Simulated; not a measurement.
# GeCs2F6, r2SCAN: a self-consistent calculation at fixed positions

Program: an electronic-structure code (development build), plane waves with its own PAW datasets. The cell is strained, with displaced atoms. It was generated, and needn't be a real material.

## Input

Lengths are in Å, energies in eV and positions fractional. Keys for the starting density, mixing and convergence are left out.

```yaml
crystal:
  lattice:
    - [-0.266505, 4.413965, 4.332491]
    - [4.463245, -0.156466, 4.222452]
    - [4.48986, 4.330541, -0.183081]
  atoms:
    - { symbol: Ge, position: [0.973504, 0.013473, 0.986746] }
    - { symbol: Cs, position: [0.234516, 0.243663, 0.24999] }
    - { symbol: Cs, position: [0.753928, 0.795348, 0.722625] }
    - { symbol: F, position: [0.83964, 0.206344, 0.176014] }
    - { symbol: F, position: [0.188776, 0.795096, 0.215301] }
    - { symbol: F, position: [0.189469, 0.813929, 0.782478] }
    - { symbol: F, position: [0.771895, 0.198331, 0.82436] }
    - { symbol: F, position: [0.209388, 0.199075, 0.80322] }
    - { symbol: F, position: [0.770759, 0.810473, 0.227253] }
kpoints:
  mp_grid: { grid: [4, 4, 4], shift: [0.5, 0.5, 0.0] }
magnetization:
  spin_polarized: false
scf:
  occupations: { method: gaussian, width: 0.0278 }
  lower_state_search: "off"
hamiltonian:
  pseudopotentials: { kind: paw }
  xc: r2scan
basis:
  ecutwfc: 500
```

## Result

- Free energy: -20541.9431 eV per cell, -2282.4381 eV per atom (its zero depends on the PAW datasets)
- Energy extrapolated to zero smearing: -20541.9431 eV per cell
- Valence electrons: 74
- k-points at the start of the run: 32
- Spin: not polarised

Electrons near each atom are the smooth valence density's integral over a sphere (radii in Å: Ge 1.40, Cs 1.40, F 0.96). The spheres may overlap, only waves up to 11 Å⁻¹ are summed, and the values aren't ionic charges.

| Atom | Electrons |
|---|---|
| Ge 1 | 15.46 |
| Cs 2 | 6.69 |
| Cs 3 | 6.68 |
| F 4 | 6.81 |
| F 5 | 6.73 |
| F 6 | 6.74 |
| F 7 | 6.89 |
| F 8 | 6.75 |
| F 9 | 6.77 |

Long-wave Fourier components of the smooth valence density, as the integral over the cell of the density times exp(-iG·r), in electrons:

| h k l | d, Å | Re | Im |
|---|---|---|---|
| 1 0 0 | 5.333 | 24.2 | 1.85 |
| 0 0 1 | 5.213 | 22.3 | 0.49 |
| 0 1 0 | 5.167 | 26.2 | -1.47 |
| 1 1 1 | 4.934 | 20.1 | 1.50 |
| 0 1 1 | 4.597 | 15.9 | -3.22 |
| 1 0 1 | 4.445 | 15.2 | 1.52 |
| 1 1 0 | 4.362 | 15.1 | 1.29 |
| 1 -1 0 | 3.285 | 10.2 | 3.83 |
| 1 0 -1 | 3.274 | 9.74 | 3.40 |
| 0 1 -1 | 3.143 | 8.49 | -7.02 |
| 1 1 2 | 3.113 | 8.19 | 1.00 |
| 2 1 1 | 3.084 | 6.69 | 0.70 |
| 1 2 1 | 3.065 | 8.19 | 2.12 |
| 1 -1 -1 | 2.841 | 2.60 | 3.76 |

This state isn't known to be the ground state.
